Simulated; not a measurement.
# Hf2Zn3Be, PBE: a self-consistent calculation at fixed positions

Program: an electronic-structure code (development build), plane waves with its own PAW datasets. The cell is a crystal's, with a point defect. It was generated, and needn't be a real material.

## Input

Lengths are in Å, energies in eV and positions fractional. Keys for the starting density, mixing and convergence are left out.

```yaml
crystal:
  lattice:
    - [-0.00204, 3.536099, 3.534126]
    - [3.534291, -0.000317, 3.532403]
    - [3.533606, 3.533692, 0.000368]
  atoms:
    - { symbol: Hf, position: [0.969387, 0.033068, 0.042042] }
    - { symbol: Hf, position: [0.180551, 0.281731, 0.226673] }
    - { symbol: Zn, position: [0.703067, 0.598659, 0.596828] }
    - { symbol: Be, position: [0.082922, 0.622571, 0.661988] }
    - { symbol: Zn, position: [0.596378, 0.655132, 0.114662] }
    - { symbol: Zn, position: [0.633162, 0.101194, 0.602287] }
kpoints:
  mp_grid: { grid: [5, 5, 5], shift: [0.0, 0.0, 0.0] }
magnetization:
  spin_polarized: false
scf:
  occupations: { method: gaussian, width: 0.0404 }
  lower_state_search: "off"
hamiltonian:
  pseudopotentials: { kind: paw }
  xc: pbe
basis:
  ecutwfc: 420
```

## Result

- Free energy: -41491.6241 eV per cell, -6915.2707 eV per atom (its zero depends on the PAW datasets)
- Energy extrapolated to zero smearing: -41491.6221 eV per cell
- Valence electrons: 90
- k-points at the start of the run: 63
- Spin: not polarised

Electrons near each atom are the smooth valence density's integral over a sphere (radii in Å: Hf 1.40, Zn 1.40, Be 1.31). The spheres may overlap, only waves up to 11 Å⁻¹ are summed, and the values aren't ionic charges.

| Atom | Electrons |
|---|---|
| Hf 1 | 24.22 |
| Hf 2 | 24.18 |
| Zn 3 | 11.87 |
| Be 4 | 2.11 |
| Zn 5 | 11.78 |
| Zn 6 | 11.83 |

Long-wave Fourier components of the smooth valence density, as its integral over the cell times exp(-iG·r), in electrons:

| h k l | d, Å | Re | Im |
|---|---|---|---|
| 1 0 0 | 4.083 | 12.5 | 6.92 |
| 0 1 0 | 4.081 | 9.67 | -15.7 |
| 1 1 1 | 4.080 | 7.58 | 2.72 |
| 0 0 1 | 4.080 | 13.8 | -19.8 |
| 1 0 1 | 3.535 | -1.11 | -20.1 |
| 0 1 1 | 3.535 | -0.67 | 0.67 |
| 1 1 0 | 3.533 | -3.66 | -12.7 |
| 1 -1 0 | 2.501 | 31.3 | 14.5 |
| 2 1 1 | 2.500 | 33.7 | 17.3 |
| 1 0 -1 | 2.499 | 33.5 | 3.84 |
| 1 1 2 | 2.499 | 18.2 | 1.43 |
| 1 2 1 | 2.498 | 21.5 | -8.31 |
| 0 1 -1 | 2.498 | 22.3 | -2.42 |
| 2 0 1 | 2.132 | 10.7 | 7.06 |

This state isn't known to be the ground state.
